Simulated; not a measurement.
# Zr4Cu2S8Se, PBE: a self-consistent calculation at fixed positions

Program: an electronic-structure code (development build), plane waves with its own PAW datasets. The cell is a crystal's, with a point defect. It was generated, and needn't be a real material.

## Input

Lengths are in Å, energies in eV and positions fractional. Keys for the starting density, mixing and convergence are left out.

```yaml
crystal:
  lattice:
    - [0.035625, 5.333029, 5.401142]
    - [5.41558, 0.09879, 5.337977]
    - [5.471876, 5.32616, 0.042494]
  atoms:
    - { symbol: Zr, position: [0.564587, 0.635583, 0.676917], spin: 0.0 }
    - { symbol: Zr, position: [0.08353, 0.624315, 0.630503], spin: 0.0 }
    - { symbol: Zr, position: [0.617327, 0.619253, 0.119323], spin: 0.0 }
    - { symbol: Zr, position: [0.605206, 0.182675, 0.61778], spin: 0.0 }
    - { symbol: Cu, position: [0.999697, 0.966255, 0.057361], spin: 1.0 }
    - { symbol: Cu, position: [0.22974, 0.305505, 0.23307], spin: 1.0 }
    - { symbol: S, position: [0.373902, 0.398181, 0.343631], spin: 0.0 }
    - { symbol: S, position: [0.375083, 0.879886, 0.895468], spin: 0.0 }
    - { symbol: S, position: [0.413007, 0.33788, 0.879057], spin: 0.0 }
    - { symbol: S, position: [0.885189, 0.430446, 0.866387], spin: 0.0 }
    - { symbol: S, position: [0.842353, 0.365877, 0.411478], spin: 0.0 }
    - { symbol: S, position: [0.850825, 0.904052, 0.885069], spin: 0.0 }
    - { symbol: S, position: [0.419124, 0.795848, 0.406946], spin: 0.0 }
    - { symbol: S, position: [0.89296, 0.871839, 0.402594], spin: 0.0 }
    - { symbol: Se, position: [0.979737, 0.191527, 0.17835], spin: 0.0 }
kpoints:
  mp_grid: { grid: [3, 3, 3], shift: [0.0, 0.0, 0.5] }
magnetization:
  spin_polarized: true
scf:
  occupations: { method: fermi_dirac, width: 0.0984 }
hamiltonian:
  pseudopotentials: { kind: paw }
  xc: pbe
total_charge: -1
basis:
  ecutwfc: 420
```

## Result

- Free energy: -42670.6716 eV per cell, -2844.7114 eV per atom (its zero depends on the PAW datasets)
- Energy extrapolated to zero smearing: -42670.5444 eV per cell
- Valence electrons: 151
- k-points at the start of the run: 14
- Spin: collinear, with every site's spin moment under 0.01 μB

Electrons near each atom are the smooth valence density's integral over a sphere (radii in Å: Zr 1.40, Cu 1.40, S 1.32, Se 1.40). The spheres may overlap, only waves up to 11 Å⁻¹ are summed, and the values aren't ionic charges.

| Atom | Electrons |
|---|---|
| Zr 1 | 10.21 |
| Zr 2 | 10.54 |
| Zr 3 | 10.22 |
| Zr 4 | 10.33 |
| Cu 5 | 18.88 |
| Cu 6 | 18.62 |
| S 7 | 5.53 |
| S 8 | 5.52 |
| S 9 | 5.62 |
| S 10 | 5.92 |
| S 11 | 5.70 |
| S 12 | 5.34 |
| S 13 | 5.56 |
| S 14 | 5.78 |
| Se 15 | 15.50 |

Long-wave Fourier components of the smooth valence density, as its integral over the cell times exp(-iG·r), in electrons:

| h k l | d, Å | Re | Im |
|---|---|---|---|
| 1 1 1 | 6.247 | -4.00 | -13.3 |
| 1 0 0 | 6.192 | 16.2 | -1.56 |
| 0 0 1 | 6.179 | 12.9 | -19.7 |
| 0 1 0 | 6.093 | -1.99 | -12.6 |
| 0 1 1 | 5.425 | -8.03 | -8.00 |
| 1 1 0 | 5.348 | 11.5 | -4.24 |
| 1 0 1 | 5.279 | 3.69 | -21.9 |
| 1 1 2 | 3.816 | 18.1 | -6.27 |
| 1 0 -1 | 3.816 | 33.5 | 18.7 |
| 1 2 1 | 3.801 | 20.3 | 5.98 |
| 2 1 1 | 3.795 | 26.3 | -24.0 |
| 1 -1 0 | 3.751 | 33.4 | 14.1 |
| 0 1 -1 | 3.720 | 41.0 | 2.96 |
| 1 2 2 | 3.277 | 7.71 | -15.2 |

This state isn't known to be the ground state.
